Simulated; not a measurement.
# Ni10Dy2, PBE +U: a self-consistent calculation at fixed positions

Program: an electronic-structure code (development build), plane waves with its own PAW datasets. The cell matches entry 2310274 of the Crystallography Open Database, at 1.038 times its volume per atom.

## Input

Lengths are in Å, energies in eV and positions fractional. Keys for the starting density, mixing and convergence are left out.

```yaml
crystal:
  lattice:
    - [4.93648995, 0.0, 0.0]
    - [-2.46824497, 4.2751222, 0.0]
    - [0.0, 0.0, 8.03369291]
  atoms:
    - { symbol: Ni, position: [0.3333, 0.6667, 0.0], spin: 2.0 }
    - { symbol: Ni, position: [0.3333, 0.6667, 0.5], spin: 2.0 }
    - { symbol: Ni, position: [0.6666, 0.3333, 0.0], spin: 2.0 }
    - { symbol: Ni, position: [0.6666, 0.3333, 0.5], spin: 2.0 }
    - { symbol: Dy, position: [0.0, 0.0, 0.0], spin: 5.0 }
    - { symbol: Dy, position: [0.0, 0.0, 0.5], spin: 5.0 }
    - { symbol: Ni, position: [0.5, 0.0, 0.25], spin: 2.0 }
    - { symbol: Ni, position: [0.5, 0.0, 0.75], spin: 2.0 }
    - { symbol: Ni, position: [0.5, 0.5, 0.25], spin: 2.0 }
    - { symbol: Ni, position: [0.5, 0.5, 0.75], spin: 2.0 }
    - { symbol: Ni, position: [0.0, 0.5, 0.25], spin: 2.0 }
    - { symbol: Ni, position: [0.0, 0.5, 0.75], spin: 2.0 }
kpoints:
  mp_grid: { grid: [4, 4, 3], shift: [0.0, 0.0, 0.5] }
magnetization:
  spin_polarized: true
scf:
  occupations: { method: methfessel_paxton, width: 0.0156 }
  lower_state_search: full
hamiltonian:
  pseudopotentials: { kind: paw }
  xc: pbe
  hubbard:
    projectors: all-electron-ortho-atomic
    sites:
      - { species: Dy, l: f, u_eff: 7.35 }
      - { species: Ni, l: d, u_eff: 3.31 }
basis:
  ecutwfc: 420
```

## Result

- Free energy: -79594.8914 eV per cell, -6632.9076 eV per atom (its zero depends on the PAW datasets)
- Energy extrapolated to zero smearing: -79594.8914 eV per cell
- Valence electrons: 220
- k-points at the start of the run: 26 (the crystal's symmetry wasn't imposed)
- Spin: collinear

Electrons near each atom are the smooth valence density's integral over a sphere (radii in Å: Ni 1.38, Dy 1.40). The spheres may overlap, only waves up to 11 Å⁻¹ are summed, and the values aren't ionic charges. The spin moments are the program's own, from other spheres that don't overlap.

| Atom | Electrons | Spin moment, μB |
|---|---|---|
| Ni 1 | 17.89 | -0.02 |
| Ni 2 | 17.89 | -0.02 |
| Ni 3 | 17.89 | -0.02 |
| Ni 4 | 17.89 | -0.02 |
| Dy 5 | 17.67 | 5.04 |
| Dy 6 | 17.67 | 5.04 |
| Ni 7 | 17.81 | -0.64 |
| Ni 8 | 17.81 | 0.62 |
| Ni 9 | 17.81 | -0.64 |
| Ni 10 | 17.81 | 0.62 |
| Ni 11 | 17.81 | -0.64 |
| Ni 12 | 17.81 | 0.62 |

Long-wave Fourier components of the smooth valence density, as its integral over the cell times exp(-iG·r), in electrons:

| h k l | d, Å | Re | Im |
|---|---|---|---|
| 1 0 0 | 4.275 | -31.7 | -0.01 |
| 1 -1 0 | 4.275 | -31.7 | -0.01 |
| 0 1 0 | 4.275 | -31.7 | 0.00 |
| 0 0 2 | 4.017 | -0.56 | 0.00 |
| 1 0 2 | 2.927 | 24.3 | -0.01 |
| 1 0 -2 | 2.927 | 24.3 | -0.01 |
| 1 -1 2 | 2.927 | 24.3 | -0.01 |
| 1 -1 -2 | 2.927 | 24.3 | -0.01 |
| 0 1 2 | 2.927 | 24.4 | 0.00 |
| 0 1 -2 | 2.927 | 24.4 | 0.00 |
| 2 -1 0 | 2.468 | 45.5 | 0.03 |
| 1 1 0 | 2.468 | 45.6 | 0.02 |
| 1 -2 0 | 2.468 | 45.6 | 0.02 |
| 2 0 0 | 2.138 | 62.3 | -0.01 |

This state isn't known to be the ground state. An open f shell has many self-consistent states, and a run often ends in a higher one.
